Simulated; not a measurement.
# BiAgCs2Br6, PBE: a self-consistent calculation at fixed positions

Program: an electronic-structure code (development build), plane waves with its own PAW datasets. The cell is a slab in vacuum. It was generated, and needn't be a real material.

## Input

Lengths are in Å, energies in eV and positions fractional. Keys for the starting density, mixing and convergence are left out.

```yaml
crystal:
  lattice:
    - [8.117376, 0.0, 0.0]
    - [4.22785, -6.904755, 0.0]
    - [0.0, 0.0, 22.13514305]
  atoms:
    - { symbol: Bi, position: [0.058815, 0.054766, 0.38400475] }
    - { symbol: Ag, position: [0.710341, 0.680237, 0.52950699] }
    - { symbol: Cs, position: [0.383771, 0.333918, 0.46833316] }
    - { symbol: Cs, position: [0.105674, 0.024827, 0.60961086] }
    - { symbol: Br, position: [0.865975, 0.355231, 0.46378788] }
    - { symbol: Br, position: [0.056946, 0.552248, 0.61599525] }
    - { symbol: Br, position: [0.53264, 0.057329, 0.61327104] }
    - { symbol: Br, position: [0.403669, 0.846162, 0.47229603] }
    - { symbol: Br, position: [0.532266, 0.579949, 0.61250734] }
    - { symbol: Br, position: [0.892505, 0.935591, 0.4501176] }
kpoints:
  mp_grid: { grid: [3, 3, 1], shift: [0.0, 0.0, 0.0] }
magnetization:
  spin_polarized: false
scf:
  occupations: { method: gaussian, width: 0.0301 }
  lower_state_search: "off"
hamiltonian:
  pseudopotentials: { kind: paw }
  xc: pbe
efield:
  axis: 3
  dipole_correction: true
basis:
  ecutwfc: 420
```

## Result

- Free energy: -48034.4271 eV per cell, -4803.4427 eV per atom (its zero depends on the PAW datasets)
- Energy extrapolated to zero smearing: -48034.4250 eV per cell
- Valence electrons: 94
- k-points at the start of the run: 5
- Spin: not polarised

Electrons near each atom are the smooth valence density's integral over a sphere (radii in Å: Bi 1.40, Ag 1.40, Cs 1.40, Br 1.40). The spheres may overlap, only waves up to 11 Å⁻¹ are summed, and the values aren't ionic charges.

| Atom | Electrons |
|---|---|
| Bi 1 | 12.76 |
| Ag 2 | 17.90 |
| Cs 3 | 6.67 |
| Cs 4 | 6.68 |
| Br 5 | 6.06 |
| Br 6 | 5.93 |
| Br 7 | 5.94 |
| Br 8 | 6.07 |
| Br 9 | 5.98 |
| Br 10 | 6.10 |

Long-wave Fourier components of the smooth valence density, as its integral over the cell times exp(-iG·r), in electrons:

| h k l | d, Å | Re | Im |
|---|---|---|---|
| 0 0 1 | 22.135 | -80.6 | 6.42 |
| 0 0 2 | 11.068 | 47.9 | -8.35 |
| 0 0 3 | 7.378 | -13.4 | 4.61 |
| 1 1 0 | 7.072 | -1.68 | -21.2 |
| 1 0 0 | 6.923 | 5.43 | 8.44 |
| 0 1 0 | 6.905 | 7.95 | 9.61 |
| 1 1 1 | 6.737 | 1.85 | 8.27 |
| 1 1 -1 | 6.737 | 5.77 | 28.8 |
| 1 0 1 | 6.607 | -5.40 | -19.6 |
| 1 0 -1 | 6.607 | 0.46 | -0.33 |
| 0 1 1 | 6.591 | -12.0 | -19.4 |
| 0 1 -1 | 6.591 | 2.90 | -0.66 |
| 1 1 2 | 5.960 | -7.29 | 4.05 |
| 1 1 -2 | 5.960 | -10.4 | -28.0 |

This state isn't known to be the ground state.
